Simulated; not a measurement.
# Ga2S6, r2SCAN: a self-consistent calculation at fixed positions

Program: an electronic-structure code (development build), plane waves with its own PAW datasets. The cell is a known structure type with other elements put in, at an estimated volume. It was generated, and needn't be a real material.

## Input

Lengths are in Å, energies in eV and positions fractional. Keys for the starting density, mixing and convergence are left out.

```yaml
crystal:
  lattice:
    - [5.920717, 0.0, 0.0]
    - [-2.960359, 5.127492, 0.0]
    - [0.0, 0.0, 6.303929]
  atoms:
    - { symbol: Ga, position: [0.3333, 0.6667, 0.25] }
    - { symbol: Ga, position: [0.6666, 0.3333, 0.75] }
    - { symbol: S, position: [0.04715, 0.36314, 0.25] }
    - { symbol: S, position: [0.68401, 0.04715, 0.75] }
    - { symbol: S, position: [0.63686, 0.68401, 0.25] }
    - { symbol: S, position: [0.95285, 0.63686, 0.75] }
    - { symbol: S, position: [0.31599, 0.95285, 0.25] }
    - { symbol: S, position: [0.36314, 0.31599, 0.75] }
kpoints:
  mp_grid: { grid: [4, 4, 3], shift: [0.0, 0.0, 0.5] }
magnetization:
  spin_polarized: false
scf:
  occupations: { method: fermi_dirac }
  lower_state_search: "off"
hamiltonian:
  pseudopotentials: { kind: paw }
  xc: r2scan
basis:
  ecutwfc: 500
```

## Result

- Free energy: -12995.3000 eV per cell, -1624.4125 eV per atom (its zero depends on the PAW datasets)
- Energy extrapolated to zero smearing: -12995.1151 eV per cell
- Valence electrons: 62
- k-points at the start of the run: 20
- Spin: not polarised

Electrons near each atom are the smooth valence density's integral over a sphere (radii in Å: Ga 1.40, S 1.32). The spheres may overlap, only waves up to 11 Å⁻¹ are summed, and the values aren't ionic charges.

| Atom | Electrons |
|---|---|
| Ga 1 | 14.77 |
| Ga 2 | 14.77 |
| S 3 | 5.70 |
| S 4 | 5.70 |
| S 5 | 5.70 |
| S 6 | 5.70 |
| S 7 | 5.71 |
| S 8 | 5.71 |

Long-wave Fourier components of the smooth valence density, as its integral over the cell times exp(-iG·r), in electrons:

| h k l | d, Å | Re | Im |
|---|---|---|---|
| 0 1 0 | 5.128 | -12.0 | 0.00 |
| 1 -1 0 | 5.128 | -12.0 | 0.00 |
| 1 0 0 | 5.128 | -12.0 | 0.00 |
| 0 1 1 | 3.978 | 21.2 | 0.00 |
| 0 1 -1 | 3.978 | -21.2 | 0.00 |
| 1 -1 1 | 3.978 | 21.2 | 0.01 |
| 1 -1 -1 | 3.978 | -21.2 | -0.01 |
| 1 0 1 | 3.978 | -21.2 | -0.01 |
| 1 0 -1 | 3.978 | 21.2 | 0.01 |
| 0 0 2 | 3.152 | -35.1 | 0.00 |
| 1 -2 0 | 2.960 | 10.9 | 0.01 |
| 1 1 0 | 2.960 | 10.9 | 0.01 |
| 2 -1 0 | 2.960 | 10.9 | 0.01 |
| 0 1 2 | 2.685 | 9.11 | 0.00 |

This state isn't known to be the ground state.
